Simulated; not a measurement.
# O6Ba2SbBi, LDA: a self-consistent calculation at fixed positions

Program: an electronic-structure code (development build), plane waves with its own PAW datasets. The cell is a slab in vacuum. It was generated, and needn't be a real material.

## Input

Lengths are in Å, energies in eV and positions fractional. Keys for the starting density, mixing and convergence are left out.

```yaml
crystal:
  lattice:
    - [6.125192, 0.0, 0.0]
    - [3.21479, 5.171376, 0.0]
    - [0.0, 0.0, 20.74855962]
  atoms:
    - { symbol: O, position: [0.282776, 0.300177, 0.41728088] }
    - { symbol: O, position: [0.971881, 0.493091, 0.53851294] }
    - { symbol: O, position: [0.505234, 0.950236, 0.52493814] }
    - { symbol: O, position: [0.990884, 0.935098, 0.52760697] }
    - { symbol: O, position: [0.293393, 0.801142, 0.40966699] }
    - { symbol: O, position: [0.769504, 0.295044, 0.41919824] }
    - { symbol: Ba, position: [0.487478, 0.511918, 0.52646026] }
    - { symbol: Ba, position: [0.807851, 0.798521, 0.42099067] }
    - { symbol: Sb, position: [0.808791, 0.860101, 0.59033301] }
    - { symbol: Bi, position: [0.10032, 0.154946, 0.46420017] }
kpoints:
  mp_grid: { grid: [4, 4, 1], shift: [0.5, 0.5, 0.0] }
magnetization:
  spin_polarized: false
scf:
  occupations: { method: fermi_dirac }
  lower_state_search: "off"
hamiltonian:
  pseudopotentials: { kind: paw }
  xc: lda
efield:
  axis: 3
  dipole_correction: true
  amplitude: -0.141
basis:
  ecutwfc: 420
```

## Result

- Free energy: -33310.9651 eV per cell, -3331.0965 eV per atom (its zero depends on the PAW datasets)
- Energy extrapolated to zero smearing: -33310.9323 eV per cell
- Valence electrons: 86
- k-points at the start of the run: 8
- Spin: not polarised

Electrons near each atom are the smooth valence density's integral over a sphere (radii in Å: O 0.95, Ba 1.40, Sb 1.40, Bi 1.40). The spheres may overlap, only waves up to 11 Å⁻¹ are summed, and the values aren't ionic charges.

| Atom | Electrons |
|---|---|
| O 1 | 5.52 |
| O 2 | 5.52 |
| O 3 | 5.55 |
| O 4 | 5.69 |
| O 5 | 5.45 |
| O 6 | 5.57 |
| Ba 7 | 7.36 |
| Ba 8 | 7.33 |
| Sb 9 | 13.28 |
| Bi 10 | 13.17 |

Long-wave Fourier components of the smooth valence density, as its integral over the cell times exp(-iG·r), in electrons:

| h k l | d, Å | Re | Im |
|---|---|---|---|
| 0 0 1 | 20.749 | -78.0 | -4.16 |
| 0 0 2 | 10.374 | 57.0 | 6.88 |
| 0 0 3 | 6.916 | -30.0 | -7.10 |
| 1 1 0 | 5.338 | -5.81 | 0.23 |
| 1 0 0 | 5.202 | 12.9 | 6.09 |
| 0 0 4 | 5.187 | 5.11 | 4.56 |
| 0 1 0 | 5.171 | 12.8 | 4.69 |
| 1 1 1 | 5.170 | -2.67 | -2.37 |
| 1 1 -1 | 5.170 | 12.5 | 4.77 |
| 1 0 1 | 5.046 | -19.7 | -3.89 |
| 1 0 -1 | 5.046 | -3.96 | -5.20 |
| 0 1 1 | 5.018 | -18.6 | -1.38 |
| 0 1 -1 | 5.018 | -4.20 | -4.98 |
| 1 1 2 | 4.747 | 10.3 | 1.11 |

This state isn't known to be the ground state.
